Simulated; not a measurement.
# Yb4Ca2Cr4, a composed functional: a self-consistent calculation at fixed positions

Program: an electronic-structure code (development build), plane waves with its own PAW datasets. The cell is a known structure type with other elements put in, at an estimated volume. It was generated, and needn't be a real material.

## Input

Lengths are in Å, energies in eV and positions fractional. Keys for the starting density, mixing and convergence are left out.

```yaml
crystal:
  lattice:
    - [4.35609787, 0.0, 0.0]
    - [0.0, 4.35609787, 0.0]
    - [0.0, 0.0, 10.74937561]
  atoms:
    - { symbol: Yb, position: [0.25, 0.25, 0.368] }
    - { symbol: Yb, position: [0.75, 0.75, 0.632] }
    - { symbol: Ca, position: [0.25, 0.25, 0.749] }
    - { symbol: Ca, position: [0.75, 0.75, 0.251] }
    - { symbol: Cr, position: [0.25, 0.25, 0.108] }
    - { symbol: Cr, position: [0.75, 0.75, 0.892] }
    - { symbol: Yb, position: [0.75, 0.25, 0.0] }
    - { symbol: Yb, position: [0.25, 0.75, 0.0] }
    - { symbol: Cr, position: [0.75, 0.25, 0.5] }
    - { symbol: Cr, position: [0.25, 0.75, 0.5] }
kpoints:
  mp_grid: { grid: [4, 4, 2], shift: [0.5, 0.5, 0.0] }
magnetization:
  spin_polarized: false
scf:
  occupations: { method: fermi_dirac }
  lower_state_search: "off"
hamiltonian:
  pseudopotentials: { kind: paw }
  xc: { exchange: { slater: 0.36, b88: 0.64 }, correlation: lyp }
basis:
  ecutwfc: 420
```

## Result

- Free energy: -71766.2354 eV per cell, -7176.6235 eV per atom (its zero depends on the PAW datasets)
- Energy extrapolated to zero smearing: -71765.8176 eV per cell
- Valence electrons: 172
- k-points at the start of the run: 6
- Spin: not polarised

Electrons near each atom are the smooth valence density's integral over a sphere (radii in Å: Yb 1.40, Ca 1.40, Cr 1.40). The spheres may overlap, only waves up to 11 Å⁻¹ are summed, and the values aren't ionic charges.

| Atom | Electrons |
|---|---|
| Yb 1 | 22.46 |
| Yb 2 | 22.46 |
| Ca 3 | 8.51 |
| Ca 4 | 8.51 |
| Cr 5 | 13.73 |
| Cr 6 | 13.73 |
| Yb 7 | 22.72 |
| Yb 8 | 22.72 |
| Cr 9 | 13.43 |
| Cr 10 | 13.43 |

Long-wave Fourier components of the smooth valence density, as its integral over the cell times exp(-iG·r), in electrons:

| h k l | d, Å | Re | Im |
|---|---|---|---|
| 0 0 1 | 10.749 | 8.93 | 0.00 |
| 0 0 2 | 5.375 | 51.9 | 0.00 |
| 0 1 1 | 4.037 | -28.1 | 0.00 |
| 0 1 -1 | 4.037 | 28.1 | 0.00 |
| 1 0 1 | 4.037 | -28.1 | 0.00 |
| 1 0 -1 | 4.037 | 28.1 | 0.00 |
| 0 0 3 | 3.583 | 34.7 | 0.00 |
| 0 1 2 | 3.384 | 14.9 | 0.00 |
| 0 1 -2 | 3.384 | -14.9 | 0.00 |
| 1 0 2 | 3.384 | 14.9 | 0.00 |
| 1 0 -2 | 3.384 | -14.9 | 0.00 |
| 1 1 0 | 3.080 | -11.5 | 0.00 |
| 1 -1 0 | 3.080 | 11.5 | 0.00 |
| 1 1 1 | 2.961 | 21.4 | 0.00 |

This state isn't known to be the ground state.
